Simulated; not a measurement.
# CaSnB2O6, PBE: a self-consistent calculation at fixed positions

Program: an electronic-structure code (development build), plane waves with its own PAW datasets. The cell is strained, with displaced atoms. It was generated, and needn't be a real material.

## Input

Lengths are in Å, energies in eV and positions fractional. Keys for the starting density, mixing and convergence are left out.

```yaml
crystal:
  lattice:
    - [2.321449, 4.182124, -0.174315]
    - [-2.529915, 4.302482, 0.010128]
    - [-2.663928, 1.369688, 5.615666]
  atoms:
    - { symbol: Ca, position: [0.984539, 0.015788, 0.9915] }
    - { symbol: Sn, position: [0.49542, 0.998386, 0.502267] }
    - { symbol: B, position: [0.239722, 0.52966, 0.716512] }
    - { symbol: B, position: [0.759687, 0.475638, 0.284136] }
    - { symbol: O, position: [0.512802, 0.215034, 0.731843] }
    - { symbol: O, position: [0.272777, 0.782497, 0.719785] }
    - { symbol: O, position: [0.948707, 0.537527, 0.732139] }
    - { symbol: O, position: [0.48985, 0.787199, 0.268679] }
    - { symbol: O, position: [0.72648, 0.219311, 0.272968] }
    - { symbol: O, position: [0.056498, 0.447449, 0.273091] }
kpoints:
  mp_grid: { grid: [5, 5, 3], shift: [0.0, 0.0, 0.0] }
magnetization:
  spin_polarized: false
scf:
  occupations: { method: fermi_dirac }
  lower_state_search: "off"
hamiltonian:
  pseudopotentials: { kind: paw }
  xc: pbe
basis:
  ecutwfc: 420
```

## Result

- Free energy: -11566.2923 eV per cell, -1156.6292 eV per atom (its zero depends on the PAW datasets)
- Energy extrapolated to zero smearing: -11566.2923 eV per cell
- Valence electrons: 66
- k-points at the start of the run: 38
- Spin: not polarised

Electrons near each atom are the smooth valence density's integral over a sphere (radii in Å: Ca 1.40, Sn 1.40, B 1.15, O 0.95). The spheres may overlap, only waves up to 11 Å⁻¹ are summed, and the values aren't ionic charges.

| Atom | Electrons |
|---|---|
| Ca 1 | 8.52 |
| Sn 2 | 12.60 |
| B 3 | 5.29 |
| B 4 | 5.28 |
| O 5 | 5.88 |
| O 6 | 5.90 |
| O 7 | 5.91 |
| O 8 | 5.88 |
| O 9 | 5.85 |
| O 10 | 5.94 |

Long-wave Fourier components of the smooth valence density, as the integral over the cell of the density times exp(-iG·r), in electrons:

| h k l | d, Å | Re | Im |
|---|---|---|---|
| 0 0 1 | 5.536 | -8.86 | 0.54 |
| 0 1 1 | 4.208 | -5.00 | -0.61 |
| 1 1 0 | 4.145 | -4.75 | -0.73 |
| 1 0 0 | 3.913 | -4.75 | 0.32 |
| 1 0 -1 | 3.814 | 7.37 | 0.87 |
| 0 1 0 | 3.745 | 7.47 | -1.01 |
| 1 1 1 | 3.712 | 6.70 | 0.84 |
| 0 1 2 | 3.058 | 22.5 | 0.07 |
| 1 1 -1 | 3.028 | 21.3 | 0.11 |
| 1 0 1 | 2.805 | 19.9 | 1.24 |
| 0 0 2 | 2.768 | -14.0 | 0.29 |
| 1 0 -2 | 2.697 | 2.02 | -0.82 |
| 0 1 -1 | 2.570 | 1.24 | -0.91 |
| 1 1 2 | 2.563 | 1.03 | 0.00 |

This state isn't known to be the ground state.
